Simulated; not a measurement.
# NO2C3H5, r2SCAN: a self-consistent calculation at fixed positions

Program: an electronic-structure code (development build), plane waves with its own PAW datasets. The system is an isolated atom, molecule or cluster in a periodic box.

## Input

Lengths are in Å, energies in eV and positions fractional. Keys for the starting density, mixing and convergence are left out.

```yaml
crystal:
  lattice:
    - [13.459153, 0.0, 0.0]
    - [0.0, 14.615978, 0.0]
    - [0.0, 0.0, 15.306814]
  atoms:
    - { symbol: "N", position: [0.553957055, 0.531817505, 0.397948527] }
    - { symbol: O, position: [0.565286099, 0.458822379, 0.366152132] }
    - { symbol: C, position: [0.476444015, 0.546927031, 0.459811323] }
    - { symbol: C, position: [0.516339231, 0.534572376, 0.552467479] }
    - { symbol: C, position: [0.53965587, 0.435480368, 0.567351295] }
    - { symbol: O, position: [0.583582789, 0.411069103, 0.633847868] }
    - { symbol: H, position: [0.44793236, 0.616541387, 0.452940712] }
    - { symbol: H, position: [0.416417211, 0.50086014, 0.449914039] }
    - { symbol: H, position: [0.460376438, 0.556680094, 0.599717753] }
    - { symbol: H, position: [0.581279589, 0.574423488, 0.559838914] }
    - { symbol: H, position: [0.518007468, 0.383458613, 0.520221483] }
kpoints:
  mp_grid: { grid: [1, 1, 1], shift: [0.0, 0.0, 0.0] }
magnetization:
  spin_polarized: false
scf:
  occupations: { method: methfessel_paxton, width: 0.0243 }
  lower_state_search: "off"
hamiltonian:
  pseudopotentials: { kind: paw }
  xc: r2scan
basis:
  ecutwfc: 500
```

## Result

- Free energy: -2352.1845 eV per cell, -213.8350 eV per atom (its zero depends on the PAW datasets)
- Energy extrapolated to zero smearing: -2352.1845 eV per cell
- Valence electrons: 34
- k-points at the start of the run: 1
- Spin: not polarised

Electrons near each atom are the smooth valence density's integral over a sphere (radii in Å: N 1.02, O 0.95, C 1.06, H 0.66). The spheres may overlap, only waves up to 11 Å⁻¹ are summed, and the values aren't ionic charges.

| Atom | Electrons |
|---|---|
| N 1 | 5.82 |
| O 2 | 6.03 |
| C 3 | 4.87 |
| C 4 | 4.74 |
| C 5 | 5.06 |
| O 6 | 5.91 |
| H 7 | 0.88 |
| H 8 | 0.92 |
| H 9 | 0.86 |
| H 10 | 0.92 |
| H 11 | 0.89 |

Long-wave Fourier components of the smooth valence density, as its integral over the cell times exp(-iG·r), in electrons:

| h k l | d, Å | Re | Im |
|---|---|---|---|
| 0 0 1 | 15.307 | -27.3 | -0.57 |
| 0 1 0 | 14.616 | -30.9 | -2.60 |
| 1 0 0 | 13.459 | -31.1 | 7.51 |
| 0 1 1 | 10.571 | 27.2 | 2.41 |
| 0 1 -1 | 10.571 | 22.4 | 0.04 |
| 1 0 1 | 10.107 | 24.7 | -4.50 |
| 1 0 -1 | 10.107 | 25.6 | -5.86 |
| 1 1 0 | 9.901 | 30.7 | -4.61 |
| 1 -1 0 | 9.901 | 25.8 | -8.86 |
| 1 1 1 | 8.313 | -26.5 | 3.47 |
| 1 1 -1 | 8.313 | -22.6 | 3.94 |
| 1 -1 1 | 8.313 | -19.0 | 3.43 |
| 1 -1 -1 | 8.313 | -23.3 | 7.76 |
| 0 0 2 | 7.653 | 11.6 | 0.61 |

This state isn't known to be the ground state.
